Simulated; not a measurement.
# Mg4Se4, PBE: a self-consistent calculation at fixed positions

Program: an electronic-structure code (development build), plane waves with its own PAW datasets. The cell is strained, with displaced atoms. It was generated, and needn't be a real material.

## Input

Lengths are in Å, energies in eV and positions fractional. Keys for the starting density, mixing and convergence are left out.

```yaml
crystal:
  lattice:
    - [-2.772789, 2.844356, 5.620819]
    - [2.790884, -2.871636, 5.643506]
    - [2.757204, 2.833363, -0.002296]
  atoms:
    - { symbol: Mg, position: [0.016781, 0.002764, 0.017835] }
    - { symbol: Mg, position: [0.991767, 0.501975, 0.493465] }
    - { symbol: Mg, position: [0.472096, 0.014769, 0.522112] }
    - { symbol: Mg, position: [0.503622, 0.498533, 0.020135] }
    - { symbol: Se, position: [0.242911, 0.24496, 0.012398] }
    - { symbol: Se, position: [0.241021, 0.753012, 0.496969] }
    - { symbol: Se, position: [0.733036, 0.249195, 0.511744] }
    - { symbol: Se, position: [0.77295, 0.747449, 0.991223] }
kpoints:
  mp_grid: { grid: [3, 3, 5], shift: [0.5, 0.0, 0.0] }
magnetization:
  spin_polarized: false
scf:
  occupations: { method: fermi_dirac }
  lower_state_search: "off"
hamiltonian:
  pseudopotentials: { kind: paw }
  xc: pbe
basis:
  ecutwfc: 420
```

## Result

- Free energy: -29581.1406 eV per cell, -3697.6426 eV per atom (its zero depends on the PAW datasets)
- Energy extrapolated to zero smearing: -29581.1406 eV per cell
- Valence electrons: 104
- k-points at the start of the run: 23
- Spin: not polarised

Electrons near each atom are the smooth valence density's integral over a sphere (radii in Å: Mg 1.40, Se 1.40). The spheres may overlap, only waves up to 11 Å⁻¹ are summed, and the values aren't ionic charges.

| Atom | Electrons |
|---|---|
| Mg 1 | 8.82 |
| Mg 2 | 8.80 |
| Mg 3 | 8.79 |
| Mg 4 | 8.74 |
| Se 5 | 15.13 |
| Se 6 | 15.09 |
| Se 7 | 15.07 |
| Se 8 | 15.07 |

Long-wave Fourier components of the smooth valence density, as its integral over the cell times exp(-iG·r), in electrons:

| h k l | d, Å | Re | Im |
|---|---|---|---|
| 0 1 0 | 6.526 | 0.55 | -0.91 |
| 1 0 0 | 6.491 | 2.12 | -1.96 |
| 1 1 0 | 5.632 | 0.03 | 0.61 |
| 1 -1 0 | 3.987 | 0.20 | -7.75 |
| 0 0 1 | 3.952 | -0.05 | -0.71 |
| 0 1 -1 | 3.415 | 0.43 | -1.02 |
| 1 0 1 | 3.408 | 0.10 | -0.99 |
| 1 2 0 | 3.404 | -1.50 | -0.64 |
| 2 1 0 | 3.389 | -6.48 | -0.07 |
| 0 1 1 | 3.347 | -0.36 | 1.75 |
| 1 0 -1 | 3.344 | 5.13 | 1.52 |
| 0 2 0 | 3.263 | -17.1 | -2.46 |
| 2 0 0 | 3.245 | -16.7 | -0.08 |
| 1 1 -1 | 3.237 | -16.6 | 0.34 |

This state isn't known to be the ground state.
